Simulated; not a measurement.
# Cu2Li2S4, r2SCAN +U: a self-consistent calculation at fixed positions

Program: an electronic-structure code (development build), plane waves with its own PAW datasets. The cell is a known structure type with other elements put in, at an estimated volume. It was generated, and needn't be a real material.

## Input

Lengths are in Å, energies in eV and positions fractional. Keys for the starting density, mixing and convergence are left out.

```yaml
crystal:
  lattice:
    - [0.0, -1.74888957, 2.89257184]
    - [1.73830743, -6.53304963, 0.0]
    - [6.57283078, 0.0, 0.0]
  atoms:
    - { symbol: Cu, position: [0.0, 0.0, 0.0] }
    - { symbol: Cu, position: [0.0, 0.5, 0.0] }
    - { symbol: Li, position: [0.5, 0.0, 0.5] }
    - { symbol: Li, position: [0.5, 0.5, 0.5] }
    - { symbol: S, position: [0.264, 0.236, 0.792] }
    - { symbol: S, position: [0.264, 0.736, 0.792] }
    - { symbol: S, position: [0.736, 0.264, 0.208] }
    - { symbol: S, position: [0.736, 0.764, 0.208] }
kpoints:
  mp_grid: { grid: [6, 3, 3], shift: [0.0, 0.5, 0.0] }
magnetization:
  spin_polarized: true
scf:
  occupations: { method: fermi_dirac, width: 0.0446 }
hamiltonian:
  pseudopotentials: { kind: paw }
  xc: r2scan
  hubbard:
    projectors: all-electron-ortho-atomic
    sites: [{ species: Cu, l: d, u_eff: 1.15 }]
basis:
  ecutwfc: 500
```

## Result

- Free energy: -17299.4178 eV per cell, -2162.4272 eV per atom (its zero depends on the PAW datasets)
- Energy extrapolated to zero smearing: -17299.4069 eV per cell
- Valence electrons: 68
- k-points at the start of the run: 20
- Spin: collinear, with every site's spin moment under 0.01 μB

Electrons near each atom are the smooth valence density's integral over a sphere (radii in Å: Cu 1.40, Li 1.40, S 1.32). The spheres may overlap, only waves up to 11 Å⁻¹ are summed, and the values aren't ionic charges.

| Atom | Electrons |
|---|---|
| Cu 1 | 18.89 |
| Cu 2 | 18.89 |
| Li 3 | 2.66 |
| Li 4 | 2.66 |
| S 5 | 5.34 |
| S 6 | 5.34 |
| S 7 | 5.34 |
| S 8 | 5.34 |

Long-wave Fourier components of the smooth valence density, as its integral over the cell times exp(-iG·r), in electrons:

| h k l | d, Å | Re | Im |
|---|---|---|---|
| 0 0 1 | 6.276 | 35.5 | 0.00 |
| 0 0 2 | 3.138 | 23.6 | 0.00 |
| 0 2 1 | 2.893 | 24.1 | 0.00 |
| 1 0 0 | 2.893 | 24.1 | 0.00 |
| 1 2 0 | 2.893 | 24.1 | 0.00 |
| 0 2 0 | 2.795 | 22.5 | 0.00 |
| 1 0 -1 | 2.795 | 22.6 | 0.00 |
| 1 2 1 | 2.795 | 22.6 | 0.00 |
| 0 2 2 | 2.486 | 36.3 | 0.00 |
| 1 0 1 | 2.486 | 36.2 | 0.00 |
| 1 2 -1 | 2.486 | 36.2 | 0.00 |
| 0 2 -1 | 2.311 | 19.6 | 0.00 |
| 1 0 -2 | 2.311 | 19.6 | 0.00 |
| 1 2 2 | 2.311 | 19.6 | 0.00 |

This state isn't known to be the ground state.
